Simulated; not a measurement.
# I3Mg3, r2SCAN: a self-consistent calculation at fixed positions

Program: an electronic-structure code (development build), plane waves with its own PAW datasets. The system is an isolated atom, molecule or cluster in a periodic box.

## Input

Lengths are in Å, energies in eV and positions fractional. Keys for the starting density, mixing and convergence are left out.

```yaml
crystal:
  lattice:
    - [14.249165, 0.0, 0.0]
    - [0.0, 14.249165, 0.0]
    - [0.0, 0.0, 14.249165]
  atoms:
    - { symbol: I, position: [0.5, 0.5, 0.5] }
    - { symbol: Mg, position: [0.358794145, 0.418491059, 0.386933558] }
    - { symbol: I, position: [0.358780026, 0.581533397, 0.273867117] }
    - { symbol: I, position: [0.499971762, 0.336982117, 0.273867117] }
    - { symbol: Mg, position: [0.499985881, 0.663042338, 0.386933558] }
    - { symbol: Mg, position: [0.641177617, 0.418491059, 0.386933558] }
kpoints:
  mp_grid: { grid: [1, 1, 1], shift: [0.0, 0.0, 0.0] }
magnetization:
  spin_polarized: true
scf:
  occupations: { method: fermi_dirac }
hamiltonian:
  pseudopotentials: { kind: paw }
  xc: r2scan
basis:
  ecutwfc: 500
```

## Result

- Free energy: -28363.8008 eV per cell, -4727.3001 eV per atom (its zero depends on the PAW datasets)
- Energy extrapolated to zero smearing: -28363.7970 eV per cell
- Valence electrons: 81
- k-points at the start of the run: 1
- Spin: collinear
- Total spin moment of the cell: about -1.0 μB

Electrons near each atom are the smooth valence density's integral over a sphere (radii in Å: I 1.40, Mg 1.40). The spheres may overlap, only waves up to 11 Å⁻¹ are summed, and the values aren't ionic charges. The spin moments are the program's own, from other spheres that don't overlap.

| Atom | Electrons | Spin moment, μB |
|---|---|---|
| I 1 | 15.16 | -0.06 |
| Mg 2 | 8.77 | 0.21 |
| I 3 | 15.13 | -0.02 |
| I 4 | 15.13 | -0.02 |
| Mg 5 | 8.71 | -0.25 |
| Mg 6 | 8.71 | -0.25 |

Long-wave Fourier components of the smooth valence density, as its integral over the cell times exp(-iG·r), in electrons:

| h k l | d, Å | Re | Im |
|---|---|---|---|
| 0 0 1 | 14.249 | -43.5 | -51.8 |
| 0 1 0 | 14.249 | -61.6 | -7.29 |
| 1 0 0 | 14.249 | -65.5 | -12.9 |
| 0 1 1 | 10.076 | 29.1 | 38.0 |
| 0 1 -1 | 10.076 | 42.3 | -34.4 |
| 1 0 1 | 10.076 | 23.8 | 41.9 |
| 1 0 -1 | 10.076 | 48.6 | -38.2 |
| 1 1 0 | 10.076 | 54.8 | 17.6 |
| 1 -1 0 | 10.076 | 42.6 | 4.35 |
| 1 1 1 | 8.227 | -12.7 | -33.6 |
| 1 1 -1 | 8.227 | -48.0 | 31.1 |
| 1 -1 1 | 8.227 | -25.2 | -22.4 |
| 1 -1 -1 | 8.227 | -32.1 | 18.5 |
| 0 0 2 | 7.125 | -10.0 | 35.9 |

This state isn't known to be the ground state.
